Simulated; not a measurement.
# Si2As2Ta2, PBE: a self-consistent calculation at fixed positions

Program: an electronic-structure code (development build), plane waves with its own PAW datasets. The cell is strained, with displaced atoms. It was generated, and needn't be a real material.

## Input

Lengths are in Å, energies in eV and positions fractional. Keys for the starting density, mixing and convergence are left out.

```yaml
crystal:
  lattice:
    - [3.537962, 0.038026, 0.018511]
    - [0.038026, 3.441148, 0.020728]
    - [0.041567, 0.046544, 7.634337]
  atoms:
    - { symbol: Si, position: [0.026123, 0.043078, 0.004128] }
    - { symbol: Si, position: [0.501672, 0.48587, 0.980334] }
    - { symbol: As, position: [0.467017, 0.991423, 0.601429] }
    - { symbol: As, position: [0.019059, 0.453558, 0.407143] }
    - { symbol: Ta, position: [0.538621, 0.066443, 0.258313] }
    - { symbol: Ta, position: [0.02384, 0.493333, 0.754453] }
kpoints:
  mp_grid: { grid: [5, 5, 3], shift: [0.5, 0.0, 0.0] }
magnetization:
  spin_polarized: false
scf:
  occupations: { method: fermi_dirac }
  lower_state_search: "off"
hamiltonian:
  pseudopotentials: { kind: paw }
  xc: pbe
basis:
  ecutwfc: 420
```

## Result

- Free energy: -30849.7050 eV per cell, -5141.6175 eV per atom (its zero depends on the PAW datasets)
- Energy extrapolated to zero smearing: -30849.6835 eV per cell
- Valence electrons: 64
- k-points at the start of the run: 38
- Spin: not polarised

Electrons near each atom are the smooth valence density's integral over a sphere (radii in Å: Si 1.40, As 1.40, Ta 1.40). The spheres may overlap, only waves up to 11 Å⁻¹ are summed, and the values aren't ionic charges.

| Atom | Electrons |
|---|---|
| Si 1 | 4.01 |
| Si 2 | 4.05 |
| As 3 | 14.38 |
| As 4 | 14.46 |
| Ta 5 | 11.46 |
| Ta 6 | 11.61 |

Long-wave Fourier components of the smooth valence density, as its integral over the cell times exp(-iG·r), in electrons:

| h k l | d, Å | Re | Im |
|---|---|---|---|
| 0 0 1 | 7.634 | -16.5 | 0.95 |
| 0 0 2 | 3.817 | -5.17 | 1.30 |
| 1 0 0 | 3.537 | 0.30 | -3.16 |
| 0 1 0 | 3.440 | -0.32 | -6.61 |
| 1 0 1 | 3.222 | 3.54 | 4.38 |
| 1 0 -1 | 3.197 | -3.25 | 0.57 |
| 0 1 1 | 3.151 | -5.14 | -0.20 |
| 0 1 -1 | 3.123 | 3.90 | 3.47 |
| 1 0 2 | 2.608 | -0.05 | 14.9 |
| 1 0 -2 | 2.581 | 1.69 | -17.8 |
| 0 1 2 | 2.571 | 2.85 | -15.3 |
| 0 0 3 | 2.545 | 6.01 | -0.25 |
| 0 1 -2 | 2.540 | -3.36 | 17.7 |
| 1 1 0 | 2.493 | -25.2 | -0.21 |

This state isn't known to be the ground state.
